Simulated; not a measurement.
# Ru2La, revPBE: a self-consistent calculation at fixed positions

Program: an electronic-structure code (development build), plane waves with its own PAW datasets. The cell is a known structure type with other elements put in, at an estimated volume. It was generated, and needn't be a real material.

## Input

Lengths are in Å, energies in eV and positions fractional. Keys for the starting density, mixing and convergence are left out.

```yaml
crystal:
  lattice:
    - [4.41403148, 0.0, 0.0]
    - [-2.20701625, 3.82266688, 0.0]
    - [0.0, 0.0, 3.86659446]
  atoms:
    - { symbol: Ru, position: [0.3333, 0.6667, 0.5] }
    - { symbol: Ru, position: [0.6666, 0.3333, 0.5] }
    - { symbol: La, position: [0.0, 0.0, 0.0] }
kpoints:
  mp_grid: { grid: [5, 5, 5], shift: [0.0, 0.0, 0.5] }
magnetization:
  spin_polarized: false
scf:
  occupations: { method: fermi_dirac, width: 0.0144 }
  lower_state_search: "off"
hamiltonian:
  pseudopotentials: { kind: paw }
  xc: revpbe
basis:
  ecutwfc: 420
```

## Result

- Free energy: -18024.1601 eV per cell, -6008.0534 eV per atom (its zero depends on the PAW datasets)
- Energy extrapolated to zero smearing: -18024.1563 eV per cell
- Valence electrons: 43
- k-points at the start of the run: 27
- Spin: not polarised

Electrons near each atom are the smooth valence density's integral over a sphere (radii in Å: Ru 1.40, La 1.40). The spheres may overlap, only waves up to 11 Å⁻¹ are summed, and the values aren't ionic charges.

| Atom | Electrons |
|---|---|
| Ru 1 | 15.15 |
| Ru 2 | 15.15 |
| La 3 | 8.27 |

Long-wave Fourier components of the smooth valence density, as its integral over the cell times exp(-iG·r), in electrons:

| h k l | d, Å | Re | Im |
|---|---|---|---|
| 0 0 1 | 3.867 | -17.6 | 0.00 |
| 0 1 0 | 3.823 | -5.90 | 0.00 |
| 1 0 0 | 3.823 | -5.91 | 0.00 |
| 1 -1 0 | 3.823 | -5.91 | 0.00 |
| 0 1 1 | 2.718 | 12.0 | 0.00 |
| 0 1 -1 | 2.718 | 12.0 | 0.00 |
| 1 0 1 | 2.718 | 12.0 | 0.00 |
| 1 0 -1 | 2.718 | 12.0 | 0.00 |
| 1 -1 1 | 2.718 | 12.0 | 0.00 |
| 1 -1 -1 | 2.718 | 12.0 | 0.00 |
| 1 1 0 | 2.207 | 15.4 | 0.00 |
| 1 -2 0 | 2.207 | 15.4 | 0.00 |
| 2 -1 0 | 2.207 | 15.4 | 0.01 |
| 0 0 2 | 1.933 | 12.1 | 0.00 |

This state isn't known to be the ground state.
